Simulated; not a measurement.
# As2Th, PBE0: a self-consistent calculation at fixed positions

Program: an electronic-structure code (development build), plane waves with its own PAW datasets. The cell is a known structure type with other elements put in, at an estimated volume. It was generated, and needn't be a real material.

## Input

Lengths are in Å, energies in eV and positions fractional. Keys for the starting density, mixing and convergence are left out.

```yaml
crystal:
  lattice:
    - [4.672764, 0.0, 0.0]
    - [-2.336382, 4.046733, 0.0]
    - [0.0, 0.0, 4.432097]
  atoms:
    - { symbol: As, position: [0.3333, 0.6667, 0.5] }
    - { symbol: As, position: [0.6666, 0.3333, 0.5] }
    - { symbol: Th, position: [0.0, 0.0, 0.0] }
kpoints:
  mp_grid: { grid: [3, 3, 3], shift: [0, 0, 0] }
magnetization:
  spin_polarized: false
scf:
  occupations: { method: fermi_dirac, width: 0.0486 }
hamiltonian:
  pseudopotentials: { kind: paw }
  xc: pbe0
basis:
  ecutwfc: 420
```

## Result

The hybrid ran on the mesh above. Its free energy and density were then corrected to a 5×5×4 mesh, by adding the change that a PBE run showed between the two meshes.

- Free energy: -22947.9212 eV per cell, -7649.3071 eV per atom (its zero depends on the PAW datasets)
- Valence electrons: 42
- k-points at the start of the run: 8
- Spin: not polarised

Electrons near each atom are the smooth valence density's integral over a sphere (radii in Å: As 1.40, Th 1.40). The spheres may overlap, only waves up to 11 Å⁻¹ are summed, and the values aren't ionic charges.

| Atom | Electrons |
|---|---|
| As 1 | 13.95 |
| As 2 | 13.95 |
| Th 3 | 8.26 |

Long-wave Fourier components of the smooth valence density, as its integral over the cell times exp(-iG·r), in electrons:

| h k l | d, Å | Re | Im |
|---|---|---|---|
| 0 0 1 | 4.432 | -17.9 | 0.00 |
| 0 1 0 | 4.047 | -5.82 | 0.00 |
| 1 0 0 | 4.047 | -5.83 | 0.00 |
| 1 -1 0 | 4.047 | -5.83 | 0.00 |
| 0 1 1 | 2.988 | 13.6 | 0.00 |
| 0 1 -1 | 2.988 | 13.6 | 0.00 |
| 1 0 1 | 2.988 | 13.6 | 0.00 |
| 1 0 -1 | 2.988 | 13.6 | 0.00 |
| 1 -1 1 | 2.988 | 13.6 | 0.00 |
| 1 -1 -1 | 2.988 | 13.6 | 0.00 |
| 1 1 0 | 2.336 | 18.6 | 0.01 |
| 1 -2 0 | 2.336 | 18.6 | 0.01 |
| 2 -1 0 | 2.336 | 18.5 | 0.01 |
| 0 0 2 | 2.216 | 17.1 | 0.00 |

This state isn't known to be the ground state.
